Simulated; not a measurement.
# Ga4Cl4Te4, PBEsol: a self-consistent calculation at fixed positions

Program: an electronic-structure code (development build), plane waves with its own PAW datasets. The cell is strained, with displaced atoms. It was generated, and needn't be a real material.

## Input

Lengths are in Å, energies in eV and positions fractional. Keys for the starting density, mixing and convergence are left out.

```yaml
crystal:
  lattice:
    - [5.851061, 0.052792, 0.033592]
    - [0.1305, 14.580021, -0.020075]
    - [0.023432, -0.005665, 3.986964]
  atoms:
    - { symbol: Ga, position: [0.009333, 0.31129, 0.993407] }
    - { symbol: Ga, position: [0.988508, 0.692545, 0.989391] }
    - { symbol: Ga, position: [0.527983, 0.185275, 0.493789] }
    - { symbol: Ga, position: [0.497591, 0.812364, 0.480584] }
    - { symbol: Cl, position: [0.252878, 0.434016, 0.025798] }
    - { symbol: Cl, position: [0.756532, 0.56925, 0.004138] }
    - { symbol: Cl, position: [0.762813, 0.079164, 0.515601] }
    - { symbol: Cl, position: [0.233174, 0.928054, 0.502734] }
    - { symbol: Te, position: [0.239007, 0.161475, 0.990827] }
    - { symbol: Te, position: [0.769796, 0.839982, 0.99367] }
    - { symbol: Te, position: [0.724891, 0.343169, 0.481469] }
    - { symbol: Te, position: [0.246275, 0.652593, 0.50847] }
kpoints:
  mp_grid: { grid: [3, 2, 5], shift: [0.5, 0.0, 0.5] }
magnetization:
  spin_polarized: false
scf:
  occupations: { method: fermi_dirac, width: 0.0992 }
  lower_state_search: "off"
hamiltonian:
  pseudopotentials: { kind: paw }
  xc: pbesol
basis:
  ecutwfc: 420
```

## Result

- Free energy: -46829.6625 eV per cell, -3902.4719 eV per atom (its zero depends on the PAW datasets)
- Energy extrapolated to zero smearing: -46829.6625 eV per cell
- Valence electrons: 144
- k-points at the start of the run: 16
- Spin: not polarised

Electrons near each atom are the smooth valence density's integral over a sphere (radii in Å: Ga 1.40, Cl 1.28, Te 1.40). The spheres may overlap, only waves up to 11 Å⁻¹ are summed, and the values aren't ionic charges.

| Atom | Electrons |
|---|---|
| Ga 1 | 12.08 |
| Ga 2 | 12.26 |
| Ga 3 | 12.36 |
| Ga 4 | 12.06 |
| Cl 5 | 6.16 |
| Cl 6 | 6.17 |
| Cl 7 | 6.30 |
| Cl 8 | 6.17 |
| Te 9 | 14.19 |
| Te 10 | 14.23 |
| Te 11 | 14.15 |
| Te 12 | 14.15 |

Long-wave Fourier components of the smooth valence density, as its integral over the cell times exp(-iG·r), in electrons:

| h k l | d, Å | Re | Im |
|---|---|---|---|
| 0 1 0 | 14.578 | -0.70 | -0.28 |
| 0 2 0 | 7.289 | -41.5 | -0.50 |
| 1 0 0 | 5.850 | 2.16 | 1.70 |
| 1 1 0 | 5.463 | -13.3 | 3.68 |
| 1 -1 0 | 5.396 | -14.2 | -1.65 |
| 0 3 0 | 4.859 | -2.78 | 0.18 |
| 1 2 0 | 4.603 | -26.8 | -3.29 |
| 1 -2 0 | 4.523 | 25.4 | -1.09 |
| 0 0 1 | 3.987 | 0.11 | -0.49 |
| 0 1 -1 | 3.848 | -6.09 | -0.73 |
| 0 1 1 | 3.843 | -7.98 | 1.63 |
| 1 3 0 | 3.772 | 35.5 | -0.91 |
| 1 -3 0 | 3.705 | 30.2 | -2.20 |
| 0 4 0 | 3.645 | -32.2 | -0.34 |

This state isn't known to be the ground state.
